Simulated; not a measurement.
# BCs2Cl6, a composed functional: a self-consistent calculation at fixed positions

Program: an electronic-structure code (development build), plane waves with its own PAW datasets. The cell is a known structure type with other elements put in, at an estimated volume. It was generated, and needn't be a real material.

## Input

Lengths are in Å, energies in eV and positions fractional. Keys for the starting density, mixing and convergence are left out.

```yaml
crystal:
  lattice:
    - [0.0, 4.965705, 4.965705]
    - [4.965705, 0.0, 4.965705]
    - [4.965705, 4.965705, 0.0]
  atoms:
    - { symbol: B, position: [0.0, 0.0, 0.0] }
    - { symbol: Cs, position: [0.25, 0.25, 0.25] }
    - { symbol: Cs, position: [0.75, 0.75, 0.75] }
    - { symbol: Cl, position: [0.237, 0.763, 0.763] }
    - { symbol: Cl, position: [0.763, 0.237, 0.763] }
    - { symbol: Cl, position: [0.763, 0.237, 0.237] }
    - { symbol: Cl, position: [0.237, 0.763, 0.237] }
    - { symbol: Cl, position: [0.763, 0.763, 0.237] }
    - { symbol: Cl, position: [0.237, 0.237, 0.763] }
kpoints:
  mp_grid: { grid: [3, 3, 3], shift: [0.0, 0.0, 0.0] }
magnetization:
  spin_polarized: false
scf:
  occupations: { method: fermi_dirac }
  lower_state_search: "off"
hamiltonian:
  pseudopotentials: { kind: paw }
  xc: { exchange: { pbe: 0.42, b88: 0.58 }, correlation: pbe }
basis:
  ecutwfc: 420
```

## Result

- Free energy: -18022.1450 eV per cell, -2002.4606 eV per atom (its zero depends on the PAW datasets)
- Energy extrapolated to zero smearing: -18022.0207 eV per cell
- Valence electrons: 63
- k-points at the start of the run: 4
- Spin: not polarised

Electrons near each atom are the smooth valence density's integral over a sphere (radii in Å: B 1.15, Cs 1.40, Cl 1.28). The spheres may overlap, only waves up to 11 Å⁻¹ are summed, and the values aren't ionic charges.

| Atom | Electrons |
|---|---|
| B 1 | 1.98 |
| Cs 2 | 6.71 |
| Cs 3 | 6.71 |
| Cl 4 | 6.10 |
| Cl 5 | 6.10 |
| Cl 6 | 6.10 |
| Cl 7 | 6.10 |
| Cl 8 | 6.10 |
| Cl 9 | 6.10 |

Long-wave Fourier components of the smooth valence density, as its integral over the cell times exp(-iG·r), in electrons:

| h k l | d, Å | Re | Im |
|---|---|---|---|
| 0 0 1 | 5.734 | 5.05 | 0.00 |
| 0 1 0 | 5.734 | 5.05 | 0.00 |
| 1 0 0 | 5.734 | 5.05 | 0.00 |
| 1 1 1 | 5.734 | 5.05 | 0.00 |
| 0 1 1 | 4.966 | 1.43 | 0.00 |
| 1 0 1 | 4.966 | 1.43 | 0.00 |
| 1 1 0 | 4.966 | 1.43 | 0.00 |
| 0 1 -1 | 3.511 | 0.95 | 0.00 |
| 1 0 -1 | 3.511 | 0.95 | 0.00 |
| 1 1 2 | 3.511 | 0.95 | 0.00 |
| 1 2 1 | 3.511 | 0.95 | 0.00 |
| 1 -1 0 | 3.511 | 0.95 | 0.00 |
| 2 1 1 | 3.511 | 0.95 | 0.00 |
| 0 1 2 | 2.994 | 0.48 | 0.00 |

This state isn't known to be the ground state.
